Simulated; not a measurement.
# K2Zn2Sb2Li3TbBi2, PBE: a self-consistent calculation at fixed positions

Program: an electronic-structure code (development build), plane waves with its own PAW datasets. The cell is a stack of two films. It was generated, and needn't be a real material.

## Input

Lengths are in Å, energies in eV and positions fractional. Keys for the starting density, mixing and convergence are left out.

```yaml
crystal:
  lattice:
    - [4.603875, 0.083801, -0.089688]
    - [2.374511, 3.958408, 0.237667]
    - [-0.360539, 1.311359, 19.062373]
  atoms:
    - { symbol: K, position: [0.717258, 0.231849, 0.500389] }
    - { symbol: K, position: [0.700193, 0.276677, 0.222948] }
    - { symbol: Zn, position: [0.339987, 0.946406, 0.355499] }
    - { symbol: Zn, position: [0.059312, 0.611416, 0.071849] }
    - { symbol: Sb, position: [0.373667, 0.929446, 0.061437] }
    - { symbol: Sb, position: [0.033824, 0.597882, 0.340931] }
    - { symbol: Li, position: [0.306458, 0.434915, 0.79497] }
    - { symbol: Li, position: [0.958782, 0.07731, 0.676757] }
    - { symbol: Li, position: [0.61298, 0.733336, 0.733719] }
    - { symbol: Tb, position: [0.683198, 0.673145, 0.932959] }
    - { symbol: Bi, position: [0.289842, 0.41444, 0.627817] }
    - { symbol: Bi, position: [0.977296, 0.087756, 0.83968] }
kpoints:
  mp_grid: { grid: [5, 5, 1], shift: [0.5, 0.5, 0.0] }
magnetization:
  spin_polarized: false
scf:
  occupations: { method: fermi_dirac }
  lower_state_search: "off"
hamiltonian:
  pseudopotentials: { kind: paw }
  xc: pbe
basis:
  ecutwfc: 420
```

## Result

- Free energy: -58032.9398 eV per cell, -4836.0783 eV per atom (its zero depends on the PAW datasets)
- Energy extrapolated to zero smearing: -58032.4686 eV per cell
- Valence electrons: 130
- k-points at the start of the run: 13
- Spin: not polarised

Electrons near each atom are the smooth valence density's integral over a sphere (radii in Å: K 1.40, Zn 1.40, Sb 1.40, Li 1.40, Tb 1.40, Bi 1.40). The spheres may overlap, only waves up to 11 Å⁻¹ are summed, and the values aren't ionic charges.

| Atom | Electrons |
|---|---|
| K 1 | 7.85 |
| K 2 | 7.85 |
| Zn 3 | 11.20 |
| Zn 4 | 11.23 |
| Sb 5 | 13.24 |
| Sb 6 | 13.21 |
| Li 7 | 2.77 |
| Li 8 | 2.76 |
| Li 9 | 2.52 |
| Tb 10 | 16.88 |
| Bi 11 | 12.91 |
| Bi 12 | 13.06 |

Long-wave Fourier components of the smooth valence density, as its integral over the cell times exp(-iG·r), in electrons:

| h k l | d, Å | Re | Im |
|---|---|---|---|
| 0 0 1 | 18.906 | 15.6 | -2.04 |
| 0 0 2 | 9.453 | 7.59 | 12.9 |
| 0 0 3 | 6.302 | 22.5 | -0.94 |
| 0 0 4 | 4.726 | -24.7 | -23.4 |
| 1 1 0 | 4.030 | -7.10 | -5.59 |
| 1 1 1 | 3.971 | -7.59 | -12.2 |
| 0 1 1 | 3.917 | 13.4 | 20.4 |
| 1 1 -1 | 3.913 | -9.61 | -28.2 |
| 1 0 -1 | 3.892 | 6.45 | 9.10 |
| 1 0 0 | 3.889 | 5.23 | -5.45 |
| 0 1 0 | 3.885 | -4.45 | 10.0 |
| 0 1 2 | 3.787 | -13.2 | 21.9 |
| 0 0 5 | 3.781 | -10.5 | -6.19 |
| 1 1 2 | 3.757 | 9.58 | -8.90 |

This state isn't known to be the ground state.
